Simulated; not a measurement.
# HgLa, PBEsol: a self-consistent calculation at fixed positions

Program: an electronic-structure code (development build), plane waves with its own PAW datasets. The cell is a known structure type with other elements put in, then strained and with its atoms displaced. It was generated, and needn't be a real material.

## Input

Lengths are in Å, energies in eV and positions fractional. Keys for the starting density, mixing and convergence are left out.

```yaml
crystal:
  lattice:
    - [3.511818, -0.01119, 0.142392]
    - [-0.01119, 3.603281, 0.016931]
    - [0.18868, 0.022435, 4.605381]
  atoms:
    - { symbol: Hg, position: [0.965975, 0.008572, 0.004611] }
    - { symbol: La, position: [0.545452, 0.477552, 0.523344] }
kpoints:
  mp_grid: { grid: [5, 5, 4], shift: [0.5, 0.5, 0.0] }
magnetization:
  spin_polarized: false
scf:
  occupations: { method: fermi_dirac }
  lower_state_search: "off"
hamiltonian:
  pseudopotentials: { kind: paw }
  xc: pbesol
basis:
  ecutwfc: 420
```

## Result

- Free energy: -19830.2236 eV per cell, -9915.1118 eV per atom (its zero depends on the PAW datasets)
- Energy extrapolated to zero smearing: -19830.1837 eV per cell
- Valence electrons: 31
- k-points at the start of the run: 51
- Spin: not polarised

Electrons near each atom are the smooth valence density's integral over a sphere (radii in Å: Hg 1.40, La 1.40). The spheres may overlap, only waves up to 11 Å⁻¹ are summed, and the values aren't ionic charges.

| Atom | Electrons |
|---|---|
| Hg 1 | 18.63 |
| La 2 | 8.24 |

Long-wave Fourier components of the smooth valence density, as its integral over the cell times exp(-iG·r), in electrons:

| h k l | d, Å | Re | Im |
|---|---|---|---|
| 0 0 1 | 4.594 | 9.40 | 0.54 |
| 0 1 0 | 3.603 | 9.14 | -1.51 |
| 1 0 0 | 3.503 | 8.95 | 4.41 |
| 1 0 1 | 2.902 | 15.3 | 0.68 |
| 0 1 1 | 2.849 | 15.5 | -1.01 |
| 0 1 -1 | 2.821 | 15.2 | 0.71 |
| 1 0 -1 | 2.682 | 14.1 | 2.25 |
| 1 -1 0 | 2.520 | 12.7 | 1.65 |
| 1 1 0 | 2.503 | 13.0 | 1.27 |
| 0 0 2 | 2.297 | 11.5 | -1.21 |
| 1 1 1 | 2.261 | 7.04 | 1.82 |
| 1 -1 1 | 2.259 | 7.10 | 3.35 |
| 1 -1 -1 | 2.163 | 6.43 | 3.06 |
| 1 1 -1 | 2.140 | 6.52 | 1.60 |

This state isn't known to be the ground state.
